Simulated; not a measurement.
# Nb6S6, r2SCAN: a self-consistent calculation at fixed positions

Program: an electronic-structure code (development build), plane waves with its own PAW datasets. The cell is a slab in vacuum. It was generated, and needn't be a real material.

## Input

Lengths are in Å, energies in eV and positions fractional. Keys for the starting density, mixing and convergence are left out.

```yaml
crystal:
  lattice:
    - [3.342447, 0.0, 0.0]
    - [-0.000858, -6.502994, 0.0]
    - [0.0, 0.0, 24.6365601]
  atoms:
    - { symbol: Nb, position: [0.232973, 0.995928, 0.38474747] }
    - { symbol: Nb, position: [0.730785, 0.99859, 0.501905] }
    - { symbol: Nb, position: [0.230944, 0.974185, 0.61592335] }
    - { symbol: Nb, position: [0.222479, 0.49264, 0.38746605] }
    - { symbol: Nb, position: [0.772602, 0.505575, 0.50218208] }
    - { symbol: Nb, position: [0.284612, 0.515673, 0.61852143] }
    - { symbol: S, position: [0.756223, 0.246053, 0.42347915] }
    - { symbol: S, position: [0.258165, 0.242666, 0.54113788] }
    - { symbol: S, position: [0.779015, 0.255489, 0.6549843] }
    - { symbol: S, position: [0.711435, 0.762885, 0.3450157] }
    - { symbol: S, position: [0.243822, 0.759609, 0.45834097] }
    - { symbol: S, position: [0.79163, 0.738786, 0.58163564] }
kpoints:
  mp_grid: { grid: [5, 3, 1], shift: [0.5, 0.0, 0.0] }
magnetization:
  spin_polarized: false
scf:
  occupations: { method: fermi_dirac, width: 0.0854 }
  lower_state_search: "off"
hamiltonian:
  pseudopotentials: { kind: paw }
  xc: r2scan
efield:
  axis: 3
  dipole_correction: true
  amplitude: 0.272
basis:
  ecutwfc: 500
```

## Result

- Free energy: -32825.2337 eV per cell, -2735.4361 eV per atom (its zero depends on the PAW datasets)
- Energy extrapolated to zero smearing: -32825.1504 eV per cell
- Valence electrons: 114
- k-points at the start of the run: 8
- Spin: not polarised

Electrons near each atom are the smooth valence density's integral over a sphere (radii in Å: Nb 1.40, S 1.32). The spheres may overlap, only waves up to 11 Å⁻¹ are summed, and the values aren't ionic charges.

| Atom | Electrons |
|---|---|
| Nb 1 | 11.50 |
| Nb 2 | 11.51 |
| Nb 3 | 11.43 |
| Nb 4 | 11.37 |
| Nb 5 | 11.44 |
| Nb 6 | 11.45 |
| S 7 | 5.79 |
| S 8 | 5.71 |
| S 9 | 5.46 |
| S 10 | 5.53 |
| S 11 | 5.82 |
| S 12 | 5.99 |

Long-wave Fourier components of the smooth valence density, as the integral over the cell of the density times exp(-iG·r), in electrons:

| h k l | d, Å | Re | Im |
|---|---|---|---|
| 0 0 1 | 24.637 | -92.6 | 0.82 |
| 0 0 2 | 12.318 | 42.6 | -0.89 |
| 0 0 3 | 8.212 | 5.21 | 0.10 |
| 0 1 0 | 6.503 | 0.47 | 3.12 |
| 0 1 1 | 6.288 | 3.71 | -3.42 |
| 0 1 -1 | 6.288 | -4.48 | -1.25 |
| 0 0 4 | 6.159 | -26.6 | 0.89 |
| 0 1 2 | 5.751 | -2.50 | 1.59 |
| 0 1 -2 | 5.751 | 2.96 | -0.72 |
| 0 1 3 | 5.098 | -3.22 | 1.33 |
| 0 1 -3 | 5.098 | 2.92 | 1.60 |
| 0 0 5 | 4.927 | 18.6 | -1.13 |
| 0 1 4 | 4.472 | 6.98 | -3.43 |
| 0 1 -4 | 4.472 | -6.57 | -1.26 |

This state isn't known to be the ground state.
